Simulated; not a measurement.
# Ag6Sb2Cl6, r2SCAN: a self-consistent calculation at fixed positions

Program: an electronic-structure code (development build), plane waves with its own PAW datasets. The cell is a known structure type with other elements put in, then strained and with its atoms displaced. It was generated, and needn't be a real material.

## Input

Lengths are in Å, energies in eV and positions fractional. Keys for the starting density, mixing and convergence are left out.

```yaml
crystal:
  lattice:
    - [3.909433, 6.434361, 0.069696]
    - [-3.670901, 6.296644, 0.066559]
    - [0.002931, 0.073514, 7.047283]
  atoms:
    - { symbol: Ag, position: [0.982339, 0.032332, 0.52197] }
    - { symbol: Ag, position: [0.507207, 0.478224, 0.018134] }
    - { symbol: Ag, position: [0.984723, 0.490645, 0.997016] }
    - { symbol: Ag, position: [0.446266, 0.005848, 0.000139] }
    - { symbol: Ag, position: [0.318789, 0.318723, 0.50059] }
    - { symbol: Ag, position: [0.681852, 0.663131, 0.533543] }
    - { symbol: Sb, position: [0.340847, 0.346815, 0.846433] }
    - { symbol: Sb, position: [0.677216, 0.672301, 0.178597] }
    - { symbol: Cl, position: [0.158165, 0.161206, 0.33361] }
    - { symbol: Cl, position: [0.68067, 0.175379, 0.342173] }
    - { symbol: Cl, position: [0.167243, 0.646231, 0.359153] }
    - { symbol: Cl, position: [0.815005, 0.830719, 0.681928] }
    - { symbol: Cl, position: [0.337604, 0.812332, 0.675661] }
    - { symbol: Cl, position: [0.798813, 0.343098, 0.669205] }
kpoints:
  mp_grid: { grid: [3, 3, 3], shift: [0.0, 0.5, 0.0] }
magnetization:
  spin_polarized: false
scf:
  occupations: { method: cold, width: 0.1921 }
  lower_state_search: "off"
hamiltonian:
  pseudopotentials: { kind: paw }
  xc: r2scan
basis:
  ecutwfc: 500
```

## Result

- Free energy: -65121.1745 eV per cell, -4651.5125 eV per atom (its zero depends on the PAW datasets)
- Energy extrapolated to zero smearing: -65121.1763 eV per cell
- Valence electrons: 186
- k-points at the start of the run: 14
- Spin: not polarised

Electrons near each atom are the smooth valence density's integral over a sphere (radii in Å: Ag 1.40, Sb 1.40, Cl 1.28). The spheres may overlap, only waves up to 11 Å⁻¹ are summed, and the values aren't ionic charges.

| Atom | Electrons |
|---|---|
| Ag 1 | 18.23 |
| Ag 2 | 18.22 |
| Ag 3 | 18.14 |
| Ag 4 | 18.10 |
| Ag 5 | 18.22 |
| Ag 6 | 18.41 |
| Sb 7 | 13.47 |
| Sb 8 | 13.32 |
| Cl 9 | 6.30 |
| Cl 10 | 6.23 |
| Cl 11 | 6.23 |
| Cl 12 | 6.32 |
| Cl 13 | 6.20 |
| Cl 14 | 6.38 |

Long-wave Fourier components of the smooth valence density, as its integral over the cell times exp(-iG·r), in electrons:

| h k l | d, Å | Re | Im |
|---|---|---|---|
| 0 0 1 | 7.046 | -4.98 | 4.58 |
| 1 0 0 | 6.618 | -21.6 | 0.71 |
| 0 1 0 | 6.407 | -25.6 | -7.35 |
| 1 1 0 | 6.361 | -25.3 | -7.26 |
| 1 0 1 | 4.851 | -19.5 | -5.01 |
| 1 0 -1 | 4.797 | -31.9 | -5.87 |
| 1 1 1 | 4.772 | -28.6 | -1.14 |
| 0 1 1 | 4.765 | -18.4 | 0.81 |
| 0 1 -1 | 4.716 | -29.0 | -1.14 |
| 1 1 -1 | 4.673 | -13.2 | -3.20 |
| 1 -1 0 | 3.788 | 40.7 | -4.82 |
| 2 1 0 | 3.760 | 36.9 | 3.56 |
| 1 2 0 | 3.644 | 39.0 | -11.0 |
| 0 0 2 | 3.523 | 59.6 | -9.16 |

This state isn't known to be the ground state.
